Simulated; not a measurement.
# CoO2H, ωPBEh: a self-consistent calculation at fixed positions

Program: an electronic-structure code (development build), plane waves with its own PAW datasets. The cell is strained, with displaced atoms. It was generated, and needn't be a real material.

## Input

Lengths are in Å, energies in eV and positions fractional. Keys for the starting density, mixing and convergence are left out.

```yaml
crystal:
  lattice:
    - [2.845644, -0.034197, 0.024826]
    - [-1.452437, 2.517578, -0.055779]
    - [-1.393973, 0.772491, 4.425406]
  atoms:
    - { symbol: Co, position: [0.976921, 0.976057, 0.998176], spin: 3.0 }
    - { symbol: O, position: [0.408747, 0.616065, 0.211575], spin: 0.0 }
    - { symbol: O, position: [0.594843, 0.398809, 0.779277], spin: 0.0 }
    - { symbol: H, position: [0.478593, 0.500162, 0.506382], spin: 0.0 }
kpoints:
  mp_grid: { grid: [5, 4, 2], shift: [0, 0, 0] }
magnetization:
  spin_polarized: true
scf:
  occupations: { method: fermi_dirac }
hamiltonian:
  pseudopotentials: { kind: paw }
  xc: wpbeh
basis:
  ecutwfc: 420
```

## Result

The hybrid ran on the mesh above. Its free energy and density were then corrected to a 7×7×4 mesh, by adding the change that a PBE run showed between the two meshes.

- Free energy: -6275.4228 eV per cell, -1568.8557 eV per atom (its zero depends on the PAW datasets)
- Valence electrons: 30
- k-points at the start of the run: 22
- Spin: collinear, with every site's spin moment under 0.01 μB

Electrons near each atom are the smooth valence density's integral over a sphere (radii in Å: Co 1.39, O 0.95, H 0.66). The spheres may overlap, only waves up to 11 Å⁻¹ are summed, and the values aren't ionic charges.

| Atom | Electrons |
|---|---|
| Co 1 | 17.85 |
| O 2 | 5.80 |
| O 3 | 5.82 |
| H 4 | 0.71 |

Long-wave Fourier components of the smooth valence density, as the integral over the cell of the density times exp(-iG·r), in electrons:

| h k l | d, Å | Re | Im |
|---|---|---|---|
| 0 0 1 | 4.450 | 16.0 | 0.25 |
| 0 1 0 | 2.472 | 4.65 | 1.96 |
| 1 -1 -1 | 2.441 | 4.05 | -0.30 |
| 1 0 0 | 2.407 | 4.20 | 1.61 |
| 1 -1 0 | 2.364 | 13.4 | 0.07 |
| 0 1 1 | 2.314 | 14.2 | 1.64 |
| 1 0 -1 | 2.300 | 13.5 | 1.36 |
| 0 0 2 | 2.225 | 4.39 | -0.15 |
| 0 1 -1 | 2.034 | 5.09 | 1.74 |
| 1 0 1 | 1.972 | 5.38 | 1.42 |
| 1 -1 -2 | 1.970 | 5.78 | -0.12 |
| 1 -1 1 | 1.854 | 14.0 | 0.38 |
| 1 0 -2 | 1.806 | 13.5 | 0.66 |
| 0 1 2 | 1.794 | 13.2 | 1.58 |

This state isn't known to be the ground state. A hybrid can settle in a wrong state on a partly filled d or f shell, so these values are doubtful.
